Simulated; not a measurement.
# Sb2Te2SeLi2Mg4Ga2, a composed functional: a self-consistent calculation at fixed positions

Program: an electronic-structure code (development build), plane waves with its own PAW datasets. The cell is a stack of two films. It was generated, and needn't be a real material.

## Input

Lengths are in Å, energies in eV and positions fractional. Keys for the starting density, mixing and convergence are left out.

```yaml
crystal:
  lattice:
    - [4.449945, 0.123561, -0.14968]
    - [2.331977, 3.886859, -0.147676]
    - [-0.626192, -0.351853, 18.88095]
  atoms:
    - { symbol: Sb, position: [0.875086, 0.9605, 0.036425] }
    - { symbol: Sb, position: [0.779174, 0.058373, 0.336498] }
    - { symbol: Te, position: [0.155319, 0.297798, 0.123176] }
    - { symbol: Te, position: [0.515159, 0.619379, 0.260564] }
    - { symbol: Se, position: [0.200709, 0.264821, 0.445482] }
    - { symbol: Li, position: [0.961417, 0.332058, 0.594931] }
    - { symbol: Li, position: [0.416729, 0.62218, 0.83574] }
    - { symbol: Mg, position: [0.767291, 0.970877, 0.537244] }
    - { symbol: Mg, position: [0.930318, 0.424017, 0.782319] }
    - { symbol: Mg, position: [0.447702, 0.703408, 0.666916] }
    - { symbol: Mg, position: [0.671602, 0.104152, 0.878917] }
    - { symbol: Ga, position: [0.814376, 0.907213, 0.727278] }
    - { symbol: Ga, position: [0.052367, 0.229857, 0.931578] }
kpoints:
  mp_grid: { grid: [5, 5, 1], shift: [0.5, 0.0, 0.5] }
magnetization:
  spin_polarized: false
scf:
  occupations: { method: fermi_dirac }
  lower_state_search: "off"
hamiltonian:
  pseudopotentials: { kind: paw }
  xc: { exchange: { b88: 0.46, rpbe: 0.54 }, correlation: pbe }
basis:
  ecutwfc: 420
```

## Result

- Free energy: -48157.4000 eV per cell, -3704.4154 eV per atom (its zero depends on the PAW datasets)
- Energy extrapolated to zero smearing: -48157.3110 eV per cell
- Valence electrons: 150
- k-points at the start of the run: 13
- Spin: not polarised

Electrons near each atom are the smooth valence density's integral over a sphere (radii in Å: Sb 1.40, Te 1.40, Se 1.40, Li 1.40, Mg 1.40, Ga 1.40). The spheres may overlap, only waves up to 11 Å⁻¹ are summed, and the values aren't ionic charges.

| Atom | Electrons |
|---|---|
| Sb 1 | 12.96 |
| Sb 2 | 12.96 |
| Te 3 | 14.03 |
| Te 4 | 14.11 |
| Se 5 | 14.87 |
| Li 6 | 2.68 |
| Li 7 | 2.91 |
| Mg 8 | 8.76 |
| Mg 9 | 9.18 |
| Mg 10 | 9.02 |
| Mg 11 | 9.23 |
| Ga 12 | 12.13 |
| Ga 13 | 12.04 |

Long-wave Fourier components of the smooth valence density, as its integral over the cell times exp(-iG·r), in electrons:

| h k l | d, Å | Re | Im |
|---|---|---|---|
| 0 0 1 | 18.840 | 5.60 | 1.59 |
| 0 0 2 | 9.420 | -5.30 | 9.44 |
| 0 0 3 | 6.280 | 5.94 | -9.66 |
| 0 0 4 | 4.710 | 5.64 | -0.73 |
| 1 1 0 | 3.930 | -6.56 | 4.04 |
| 1 1 -1 | 3.907 | 5.53 | -1.31 |
| 0 1 0 | 3.819 | 19.1 | -20.8 |
| 1 1 1 | 3.790 | 2.18 | -7.11 |
| 0 1 -1 | 3.768 | 9.09 | -13.8 |
| 0 0 5 | 3.768 | -25.9 | -1.05 |
| 1 0 0 | 3.750 | 18.7 | 18.4 |
| 1 1 -2 | 3.729 | -11.1 | 6.04 |
| 0 1 1 | 3.718 | -7.18 | -4.47 |
| 1 0 -1 | 3.705 | 28.7 | -7.22 |

This state isn't known to be the ground state.
